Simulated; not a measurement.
# Cl8Sn4, PBE with spin-orbit coupling: a self-consistent calculation at fixed positions

Program: an electronic-structure code (development build), plane waves with its own PAW datasets. The cell matches entry 2310517 of the Crystallography Open Database, at 1.022 times its volume per atom.

## Input

Lengths are in Å, energies in eV and positions fractional. Keys for the starting density, mixing and convergence are left out.

```yaml
crystal:
  lattice:
    - [7.849169, 0.0, 0.0]
    - [0.0, 9.27336, 0.0]
    - [0.0, 0.0, 4.46193]
  atoms:
    - { symbol: Cl, position: [0.022, 0.845, 0.25] }
    - { symbol: Cl, position: [0.978, 0.155, 0.75] }
    - { symbol: Cl, position: [0.522, 0.655, 0.25] }
    - { symbol: Cl, position: [0.478, 0.345, 0.75] }
    - { symbol: Cl, position: [0.644, 0.075, 0.25] }
    - { symbol: Cl, position: [0.356, 0.925, 0.75] }
    - { symbol: Cl, position: [0.144, 0.425, 0.25] }
    - { symbol: Cl, position: [0.856, 0.575, 0.75] }
    - { symbol: Sn, position: [0.231, 0.074, 0.25] }
    - { symbol: Sn, position: [0.769, 0.926, 0.75] }
    - { symbol: Sn, position: [0.731, 0.426, 0.25] }
    - { symbol: Sn, position: [0.269, 0.574, 0.75] }
kpoints:
  mp_grid: { grid: [3, 2, 4], shift: [0.0, 0.0, 0.0] }
magnetization:
  noncollinear: true
  spin_orbit: true
scf:
  occupations: { method: methfessel_paxton, width: 0.0142 }
hamiltonian:
  pseudopotentials: { kind: paw_fr }
  xc: pbe
basis:
  ecutwfc: 420
```

## Result

- Free energy: -32753.3818 eV per cell, -2729.4485 eV per atom (its zero depends on the PAW datasets)
- Energy extrapolated to zero smearing: -32753.3818 eV per cell
- Valence electrons: 112
- k-points at the start of the run: 12
- Spin: spinor wavefunctions, with every site's spin moment under 0.01 μB

Electrons near each atom are the smooth valence density's integral over a sphere (radii in Å: Cl 1.28, Sn 1.40). The spheres may overlap, only waves up to 11 Å⁻¹ are summed, and the values aren't ionic charges.

| Atom | Electrons |
|---|---|
| Cl 1 | 6.18 |
| Cl 2 | 6.18 |
| Cl 3 | 6.18 |
| Cl 4 | 6.18 |
| Cl 5 | 6.19 |
| Cl 6 | 6.19 |
| Cl 7 | 6.19 |
| Cl 8 | 6.19 |
| Sn 9 | 11.89 |
| Sn 10 | 11.89 |
| Sn 11 | 11.89 |
| Sn 12 | 11.89 |

Long-wave Fourier components of the smooth valence density, as its integral over the cell times exp(-iG·r), in electrons:

| h k l | d, Å | Re | Im |
|---|---|---|---|
| 1 1 0 | 5.991 | 5.13 | 0.00 |
| 1 -1 0 | 5.991 | 5.13 | 0.00 |
| 0 2 0 | 4.637 | 29.9 | 0.00 |
| 0 1 1 | 4.021 | -10.6 | 0.00 |
| 0 1 -1 | 4.021 | 10.6 | 0.00 |
| 1 2 0 | 3.992 | -16.7 | 0.00 |
| 1 -2 0 | 3.992 | 16.7 | 0.00 |
| 2 0 0 | 3.925 | -24.1 | 0.00 |
| 2 1 0 | 3.614 | -7.59 | 0.00 |
| 2 -1 0 | 3.614 | 7.59 | 0.00 |
| 1 1 1 | 3.579 | -21.7 | 0.00 |
| 1 1 -1 | 3.579 | 21.7 | 0.00 |
| 1 -1 1 | 3.579 | -21.7 | 0.00 |
| 1 -1 -1 | 3.579 | 21.7 | 0.00 |

This state isn't known to be the ground state.
